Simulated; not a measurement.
# Br2O2, a composed functional: a self-consistent calculation at fixed positions

Program: an electronic-structure code (development build), plane waves with its own PAW datasets. The cell is a known structure type with other elements put in, at an estimated volume. It was generated, and needn't be a real material.

## Input

Lengths are in Å, energies in eV and positions fractional. Keys for the starting density, mixing and convergence are left out.

```yaml
crystal:
  lattice:
    - [3.965123, 0.0, 0.0]
    - [0.0, 3.965123, 0.0]
    - [0.0, 0.0, 4.978764]
  atoms:
    - { symbol: Br, position: [0.0, 0.5, 0.24] }
    - { symbol: Br, position: [0.5, 0.0, 0.76] }
    - { symbol: O, position: [0.0, 0.0, 0.0] }
    - { symbol: O, position: [0.5, 0.5, 0.0] }
kpoints:
  mp_grid: { grid: [5, 5, 4], shift: [0.5, 0.5, 0.0] }
magnetization:
  spin_polarized: false
scf:
  occupations: { method: fermi_dirac }
  lower_state_search: "off"
hamiltonian:
  pseudopotentials: { kind: paw }
  xc: { exchange: rpw86, correlation: pbe }
basis:
  ecutwfc: 420
```

## Result

- Free energy: -6772.0200 eV per cell, -1693.0050 eV per atom (its zero depends on the PAW datasets)
- Energy extrapolated to zero smearing: -6771.9319 eV per cell
- Valence electrons: 26
- k-points at the start of the run: 18
- Spin: not polarised

Electrons near each atom are the smooth valence density's integral over a sphere (radii in Å: Br 1.40, O 0.95). The spheres may overlap, only waves up to 11 Å⁻¹ are summed, and the values aren't ionic charges.

| Atom | Electrons |
|---|---|
| Br 1 | 5.75 |
| Br 2 | 5.75 |
| O 3 | 5.34 |
| O 4 | 5.34 |

Long-wave Fourier components of the smooth valence density, as the integral over the cell of the density times exp(-iG·r), in electrons:

| h k l | d, Å | Re | Im |
|---|---|---|---|
| 0 0 1 | 4.979 | 11.3 | 0.00 |
| 0 1 1 | 3.102 | 0.00 | 5.70 |
| 0 1 -1 | 3.102 | 0.00 | -5.70 |
| 1 0 1 | 3.102 | 0.00 | -5.70 |
| 1 0 -1 | 3.102 | 0.00 | 5.70 |
| 1 1 0 | 2.804 | 3.55 | 0.00 |
| 1 -1 0 | 2.804 | 3.55 | 0.00 |
| 0 0 2 | 2.489 | 4.03 | 0.00 |
| 1 1 1 | 2.443 | 7.16 | 0.00 |
| 1 1 -1 | 2.443 | 7.16 | 0.00 |
| 1 -1 1 | 2.443 | 7.16 | 0.00 |
| 1 -1 -1 | 2.443 | 7.16 | 0.00 |
| 0 1 2 | 2.108 | 0.00 | 0.24 |
| 0 1 -2 | 2.108 | 0.00 | -0.24 |

This state isn't known to be the ground state.
